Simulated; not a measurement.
# Ba4Tl4Zn2, PBE: a self-consistent calculation at fixed positions

Program: an electronic-structure code (development build), plane waves with its own PAW datasets. The cell is a known structure type with other elements put in, at an estimated volume. It was generated, and needn't be a real material.

## Input

Lengths are in Å, energies in eV and positions fractional. Keys for the starting density, mixing and convergence are left out.

```yaml
crystal:
  lattice:
    - [0.0, 0.0, 7.010011]
    - [7.082692, -3.599441, 3.505006]
    - [7.082692, 3.599441, -3.505006]
  atoms:
    - { symbol: Ba, position: [0.29327, 0.07086, 0.6574] }
    - { symbol: Ba, position: [0.70673, 0.92914, 0.3426] }
    - { symbol: Ba, position: [0.20673, 0.6574, 0.07086] }
    - { symbol: Ba, position: [0.79327, 0.3426, 0.92914] }
    - { symbol: Tl, position: [0.28871, 0.82502, 0.40244] }
    - { symbol: Tl, position: [0.71129, 0.17498, 0.59756] }
    - { symbol: Tl, position: [0.21129, 0.40244, 0.82502] }
    - { symbol: Tl, position: [0.78871, 0.59756, 0.17498] }
    - { symbol: Zn, position: [0.25, 0.5, 0.5] }
    - { symbol: Zn, position: [0.75, 0.5, 0.5] }
kpoints:
  mp_grid: { grid: [4, 3, 3], shift: [0.0, 0.5, 0.5] }
magnetization:
  spin_polarized: false
scf:
  occupations: { method: fermi_dirac }
  lower_state_search: "off"
hamiltonian:
  pseudopotentials: { kind: paw }
  xc: pbe
basis:
  ecutwfc: 420
```

## Result

- Free energy: -76215.3335 eV per cell, -7621.5333 eV per atom (its zero depends on the PAW datasets)
- Energy extrapolated to zero smearing: -76215.1590 eV per cell
- Valence electrons: 116
- k-points at the start of the run: 14
- Spin: not polarised

Electrons near each atom are the smooth valence density's integral over a sphere (radii in Å: Ba 1.40, Tl 1.40, Zn 1.40). The spheres may overlap, only waves up to 11 Å⁻¹ are summed, and the values aren't ionic charges.

| Atom | Electrons |
|---|---|
| Ba 1 | 7.37 |
| Ba 2 | 7.37 |
| Ba 3 | 7.37 |
| Ba 4 | 7.37 |
| Tl 5 | 11.34 |
| Tl 6 | 11.34 |
| Tl 7 | 11.34 |
| Tl 8 | 11.34 |
| Zn 9 | 11.22 |
| Zn 10 | 11.22 |

Long-wave Fourier components of the smooth valence density, as its integral over the cell times exp(-iG·r), in electrons:

| h k l | d, Å | Re | Im |
|---|---|---|---|
| 0 1 1 | 7.083 | 24.5 | 0.00 |
| 0 0 1 | 6.418 | -24.8 | 0.00 |
| 0 1 0 | 6.418 | -24.8 | 0.00 |
| 1 0 -2 | 4.097 | -14.6 | 0.00 |
| 1 1 1 | 4.097 | -14.6 | 0.00 |
| 1 2 0 | 4.097 | 14.6 | 0.00 |
| 1 -1 -1 | 4.097 | 14.6 | 0.00 |
| 0 1 2 | 3.948 | -19.1 | 0.00 |
| 0 2 1 | 3.948 | -19.1 | 0.00 |
| 0 1 -1 | 3.599 | -26.2 | 0.00 |
| 0 2 2 | 3.541 | -29.8 | 0.00 |
| 2 1 -1 | 3.505 | 31.2 | 0.00 |
| 0 0 2 | 3.209 | 15.5 | 0.00 |
| 0 2 0 | 3.209 | 15.5 | 0.00 |

This state isn't known to be the ground state.
